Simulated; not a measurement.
# C2NH5, a composed functional: a self-consistent calculation at fixed positions

Program: an electronic-structure code (development build), plane waves with its own PAW datasets. The system is an isolated atom, molecule or cluster in a periodic box.

## Input

Lengths are in Å, energies in eV and positions fractional. Keys for the starting density, mixing and convergence are left out.

```yaml
crystal:
  lattice:
    - [12.615241, 0.0, 0.0]
    - [0.0, 12.443986, 0.0]
    - [0.0, 0.0, 11.029125]
  atoms:
    - { symbol: C, position: [0.405680902, 0.451907053, 0.471552211] }
    - { symbol: "N", position: [0.517020453, 0.484150378, 0.484580469] }
    - { symbol: C, position: [0.547817103, 0.570595917, 0.537306658] }
    - { symbol: H, position: [0.369721327, 0.517361476, 0.422891525] }
    - { symbol: H, position: [0.376514462, 0.447228077, 0.558633223] }
    - { symbol: H, position: [0.400562007, 0.374809443, 0.423614433] }
    - { symbol: H, position: [0.491406367, 0.625190557, 0.577108475] }
    - { symbol: H, position: [0.630278673, 0.588792109, 0.546704898] }
kpoints:
  mp_grid: { grid: [1, 1, 1], shift: [0.0, 0.0, 0.0] }
magnetization:
  spin_polarized: false
scf:
  occupations: { method: fermi_dirac }
  lower_state_search: "off"
hamiltonian:
  pseudopotentials: { kind: paw }
  xc: { exchange: b88, correlation: lyp }
basis:
  ecutwfc: 420
```

## Result

- Free energy: -968.4091 eV per cell, -121.0511 eV per atom (its zero depends on the PAW datasets)
- Energy extrapolated to zero smearing: -968.4091 eV per cell
- Valence electrons: 18
- k-points at the start of the run: 1
- Spin: not polarised

Electrons near each atom are the smooth valence density's integral over a sphere (radii in Å: C 1.06, N 1.02, H 0.66). The spheres may overlap, only waves up to 11 Å⁻¹ are summed, and the values aren't ionic charges.

| Atom | Electrons |
|---|---|
| C 1 | 4.75 |
| N 2 | 5.36 |
| C 3 | 4.77 |
| H 4 | 0.90 |
| H 5 | 0.96 |
| H 6 | 0.87 |
| H 7 | 0.90 |
| H 8 | 0.90 |

Long-wave Fourier components of the smooth valence density, as its integral over the cell times exp(-iG·r), in electrons:

| h k l | d, Å | Re | Im |
|---|---|---|---|
| 1 0 0 | 12.615 | -15.6 | -1.69 |
| 0 1 0 | 12.444 | -16.2 | 0.23 |
| 0 0 1 | 11.029 | -16.7 | -0.15 |
| 1 1 0 | 8.859 | 12.2 | 1.17 |
| 1 -1 0 | 8.859 | 15.8 | 1.95 |
| 1 0 1 | 8.303 | 13.5 | 1.51 |
| 1 0 -1 | 8.303 | 15.5 | 1.47 |
| 0 1 1 | 8.254 | 13.8 | 0.07 |
| 0 1 -1 | 8.254 | 16.2 | -0.44 |
| 1 1 1 | 6.907 | -9.42 | -1.22 |
| 1 1 -1 | 6.907 | -13.3 | -0.90 |
| 1 -1 1 | 6.907 | -14.9 | -1.82 |
| 1 -1 -1 | 6.907 | -14.6 | -1.59 |
| 2 0 0 | 6.308 | 9.80 | 1.97 |

This state isn't known to be the ground state.
